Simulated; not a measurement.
# Hg2I4, PBEsol: a self-consistent calculation at fixed positions

Program: an electronic-structure code (development build), plane waves with its own PAW datasets. The cell matches entry 9014655 of the Crystallography Open Database, at 1.033 times its volume per atom.

## Input

Lengths are in Å, energies in eV and positions fractional. Keys for the starting density, mixing and convergence are left out.

```yaml
crystal:
  lattice:
    - [4.417727, 0.0, 0.0]
    - [0.0, 4.417727, 0.0]
    - [0.0, 0.0, 12.572831]
  atoms:
    - { symbol: Hg, position: [0.25, 0.75, 0.25] }
    - { symbol: Hg, position: [0.75, 0.25, 0.75] }
    - { symbol: I, position: [0.25, 0.25, 0.3898] }
    - { symbol: I, position: [0.25, 0.25, 0.8898] }
    - { symbol: I, position: [0.75, 0.75, 0.6102] }
    - { symbol: I, position: [0.75, 0.75, 0.1102] }
kpoints:
  mp_grid: { grid: [4, 4, 2], shift: [0.0, 0.0, 0.5] }
magnetization:
  spin_polarized: false
scf:
  occupations: { method: fermi_dirac }
  lower_state_search: "off"
hamiltonian:
  pseudopotentials: { kind: paw }
  xc: pbesol
basis:
  ecutwfc: 420
```

## Result

- Free energy: -57066.8584 eV per cell, -9511.1431 eV per atom (its zero depends on the PAW datasets)
- Energy extrapolated to zero smearing: -57066.8582 eV per cell
- Valence electrons: 108
- k-points at the start of the run: 6
- Spin: not polarised

Electrons near each atom are the smooth valence density's integral over a sphere (radii in Å: Hg 1.40, I 1.40). The spheres may overlap, only waves up to 11 Å⁻¹ are summed, and the values aren't ionic charges.

| Atom | Electrons |
|---|---|
| Hg 1 | 18.54 |
| Hg 2 | 18.54 |
| I 3 | 15.06 |
| I 4 | 15.06 |
| I 5 | 15.06 |
| I 6 | 15.06 |

Long-wave Fourier components of the smooth valence density, as its integral over the cell times exp(-iG·r), in electrons:

| h k l | d, Å | Re | Im |
|---|---|---|---|
| 0 0 2 | 6.286 | -24.4 | 0.00 |
| 0 1 1 | 4.168 | 30.6 | 0.00 |
| 0 1 -1 | 4.168 | -30.6 | 0.00 |
| 1 0 1 | 4.168 | -30.6 | 0.00 |
| 1 0 -1 | 4.168 | 30.6 | 0.00 |
| 0 1 2 | 3.615 | 45.7 | 0.00 |
| 0 1 -2 | 3.615 | -45.7 | 0.00 |
| 1 0 2 | 3.615 | 45.7 | 0.00 |
| 1 0 -2 | 3.615 | -45.7 | 0.00 |
| 0 0 4 | 3.143 | -13.4 | 0.00 |
| 1 1 0 | 3.124 | -15.9 | 0.00 |
| 1 -1 0 | 3.124 | 15.9 | 0.00 |
| 0 1 3 | 3.041 | -25.4 | 0.00 |
| 0 1 -3 | 3.041 | 25.4 | 0.00 |

This state isn't known to be the ground state.
